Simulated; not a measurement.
# HoO2H2, r2SCAN: a self-consistent calculation at fixed positions

Program: an electronic-structure code (development build), plane waves with its own PAW datasets. The cell is a known structure type with other elements put in, then strained and with its atoms displaced. It was generated, and needn't be a real material.

## Input

Lengths are in Å, energies in eV and positions fractional. Keys for the starting density, mixing and convergence are left out.

```yaml
crystal:
  lattice:
    - [1.90412, 3.196872, 0.039958]
    - [-1.791161, 3.131655, -0.042173]
    - [0.112188, -0.001747, 4.938235]
  atoms:
    - { symbol: Ho, position: [0.011131, 0.983363, 0.006184] }
    - { symbol: O, position: [0.328316, 0.336414, 0.232452] }
    - { symbol: O, position: [0.666667, 0.672504, 0.76731] }
    - { symbol: H, position: [0.322212, 0.339844, 0.424033] }
    - { symbol: H, position: [0.668819, 0.661716, 0.573722] }
kpoints:
  mp_grid: { grid: [6, 6, 4], shift: [0.5, 0.0, 0.5] }
magnetization:
  spin_polarized: false
scf:
  occupations: { method: fermi_dirac }
  lower_state_search: standard
hamiltonian:
  pseudopotentials: { kind: paw }
  xc: r2scan
basis:
  ecutwfc: 500
```

## Result

- Free energy: -12501.3711 eV per cell, -2500.2742 eV per atom (its zero depends on the PAW datasets)
- Energy extrapolated to zero smearing: -12501.1728 eV per cell
- Valence electrons: 35
- k-points at the start of the run: 72
- Spin: not polarised

Electrons near each atom are the smooth valence density's integral over a sphere (radii in Å: Ho 1.40, O 0.95, H 0.66). The spheres may overlap, only waves up to 11 Å⁻¹ are summed, and the values aren't ionic charges.

| Atom | Electrons |
|---|---|
| Ho 1 | 19.00 |
| O 2 | 5.91 |
| O 3 | 5.88 |
| H 4 | 1.11 |
| H 5 | 1.09 |

Long-wave Fourier components of the smooth valence density, as its integral over the cell times exp(-iG·r), in electrons:

| h k l | d, Å | Re | Im |
|---|---|---|---|
| 0 0 1 | 4.934 | 17.2 | -0.67 |
| 1 0 0 | 3.238 | 9.16 | -1.09 |
| 1 1 0 | 3.163 | 8.69 | 0.54 |
| 0 1 0 | 3.140 | 8.83 | 1.60 |
| 1 0 1 | 2.756 | 4.88 | -1.53 |
| 0 1 -1 | 2.697 | 20.3 | 1.60 |
| 1 1 -1 | 2.665 | 5.00 | 1.02 |
| 1 0 -1 | 2.661 | 20.2 | -0.27 |
| 1 1 1 | 2.660 | 20.0 | -0.11 |
| 0 1 1 | 2.603 | 4.85 | 1.01 |
| 0 0 2 | 2.467 | 4.48 | -0.93 |
| 1 0 2 | 2.000 | 11.5 | -1.35 |
| 0 1 -2 | 1.978 | 12.7 | 1.61 |
| 1 1 -2 | 1.947 | 11.3 | 1.00 |

This state isn't known to be the ground state.
